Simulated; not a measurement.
# LaMg2Pb2, ωPBEh: a self-consistent calculation at fixed positions

Program: an electronic-structure code (development build), plane waves with its own PAW datasets. The cell is a known structure type with other elements put in, at an estimated volume. It was generated, and needn't be a real material.

## Input

Lengths are in Å, energies in eV and positions fractional. Keys for the starting density, mixing and convergence are left out.

```yaml
crystal:
  lattice:
    - [4.751324, 0.0, 0.0]
    - [-2.375662, 4.114769, 0.0]
    - [0.0, 0.0, 7.696106]
  atoms:
    - { symbol: La, position: [0.0, 0.0, 0.0] }
    - { symbol: Mg, position: [0.3333, 0.6667, 0.6301] }
    - { symbol: Mg, position: [0.6667, 0.3333, 0.3699] }
    - { symbol: Pb, position: [0.3333, 0.6667, 0.2413] }
    - { symbol: Pb, position: [0.6667, 0.3333, 0.7587] }
kpoints:
  mp_grid: { grid: [3, 3, 1], shift: [0, 0, 0] }
magnetization:
  spin_polarized: false
scf:
  occupations: { method: fermi_dirac, width: 0.015 }
hamiltonian:
  pseudopotentials: { kind: paw }
  xc: wpbeh
basis:
  ecutwfc: 420
```

## Result

The hybrid ran on the mesh above. Its free energy and density were then corrected to a 5×5×3 mesh, by adding the change that a PBE run showed between the two meshes.

- Free energy: -33896.7682 eV per cell, -6779.3536 eV per atom (its zero depends on the PAW datasets)
- Valence electrons: 59
- k-points at the start of the run: 4
- Spin: not polarised

Electrons near each atom are the smooth valence density's integral over a sphere (radii in Å: La 1.40, Mg 1.40, Pb 1.40). The spheres may overlap, only waves up to 11 Å⁻¹ are summed, and the values aren't ionic charges.

| Atom | Electrons |
|---|---|
| La 1 | 8.11 |
| Mg 2 | 8.86 |
| Mg 3 | 8.86 |
| Pb 4 | 12.23 |
| Pb 5 | 12.23 |

Long-wave Fourier components of the smooth valence density, as its integral over the cell times exp(-iG·r), in electrons:

| h k l | d, Å | Re | Im |
|---|---|---|---|
| 0 0 1 | 7.696 | -2.18 | 0.00 |
| 0 1 0 | 4.115 | -11.8 | 0.00 |
| 1 0 0 | 4.115 | -11.8 | 0.00 |
| 1 -1 0 | 4.115 | -11.8 | 0.00 |
| 0 0 2 | 3.848 | -14.0 | 0.00 |
| 0 1 1 | 3.629 | 15.7 | 0.00 |
| 0 1 -1 | 3.629 | 4.01 | 0.00 |
| 1 0 1 | 3.629 | 4.01 | 0.00 |
| 1 0 -1 | 3.629 | 15.7 | 0.00 |
| 1 -1 1 | 3.629 | 15.8 | 0.00 |
| 1 -1 -1 | 3.629 | 4.01 | 0.00 |
| 0 1 2 | 2.811 | 24.0 | 0.00 |
| 0 1 -2 | 2.811 | -2.30 | 0.00 |
| 1 0 2 | 2.811 | -2.30 | 0.00 |

This state isn't known to be the ground state.
